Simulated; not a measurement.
# NaO2Pd, r2SCAN0: a self-consistent calculation at fixed positions

Program: an electronic-structure code (development build), plane waves with its own PAW datasets. The cell is a known structure type with other elements put in, then strained and with its atoms displaced. It was generated, and needn't be a real material.

## Input

Lengths are in Å, energies in eV and positions fractional. Keys for the starting density, mixing and convergence are left out.

```yaml
crystal:
  lattice:
    - [3.052178, -0.033611, 0.05815]
    - [-1.555197, 2.683065, -0.034294]
    - [0.116585, -1.787574, 5.081286]
  atoms:
    - { symbol: Na, position: [0.985836, 0.047079, 0.02699] }
    - { symbol: O, position: [0.204622, 0.477688, 0.704784] }
    - { symbol: O, position: [0.747621, 0.550119, 0.309062] }
    - { symbol: Pd, position: [0.515773, 0.980573, 0.518685], spin: 1.0 }
kpoints:
  mp_grid: { grid: [7, 7, 4], shift: [0, 0, 0] }
magnetization:
  spin_polarized: true
scf:
  occupations: { method: methfessel_paxton, width: 0.0893 }
hamiltonian:
  pseudopotentials: { kind: paw }
  xc: r2scan0
basis:
  ecutwfc: 500
```

## Result

- Free energy: -9606.8378 eV per cell, -2401.7094 eV per atom (its zero depends on the PAW datasets)
- Energy extrapolated to zero smearing: -9606.8378 eV per cell
- Valence electrons: 39
- k-points at the start of the run: 99
- Spin: collinear
- Total spin moment of the cell: about 1.0 μB

Electrons near each atom are the smooth valence density's integral over a sphere (radii in Å: Na 1.40, O 0.95, Pd 1.40). The spheres may overlap, only waves up to 11 Å⁻¹ are summed, and the values aren't ionic charges. The spin moments are the program's own, from other spheres that don't overlap.

| Atom | Electrons | Spin moment, μB |
|---|---|---|
| Na 1 | 8.58 | 0.00 |
| O 2 | 5.82 | 0.20 |
| O 3 | 5.79 | 0.12 |
| Pd 4 | 18.03 | 0.57 |

Long-wave Fourier components of the smooth valence density, as its integral over the cell times exp(-iG·r), in electrons:

| h k l | d, Å | Re | Im |
|---|---|---|---|
| 0 0 1 | 5.075 | -10.8 | 0.58 |
| 0 1 -1 | 2.627 | -2.92 | -3.24 |
| 1 -1 0 | 2.617 | -3.46 | 4.74 |
| 1 0 0 | 2.598 | -2.81 | 1.71 |
| 1 -1 1 | 2.550 | 7.81 | -3.50 |
| 0 0 2 | 2.538 | 9.12 | -3.80 |
| 0 1 0 | 2.513 | 8.01 | 0.08 |
| 1 0 -1 | 2.456 | 8.07 | 0.26 |
| 1 0 1 | 2.192 | 20.0 | -1.61 |
| 0 1 -2 | 2.187 | 19.7 | 3.15 |
| 1 -1 -1 | 2.152 | 19.0 | 3.82 |
| 1 -1 2 | 2.045 | 1.82 | 4.09 |
| 0 1 1 | 2.002 | 0.41 | -2.85 |
| 1 0 -2 | 1.957 | 0.43 | 1.88 |

This state isn't known to be the ground state.
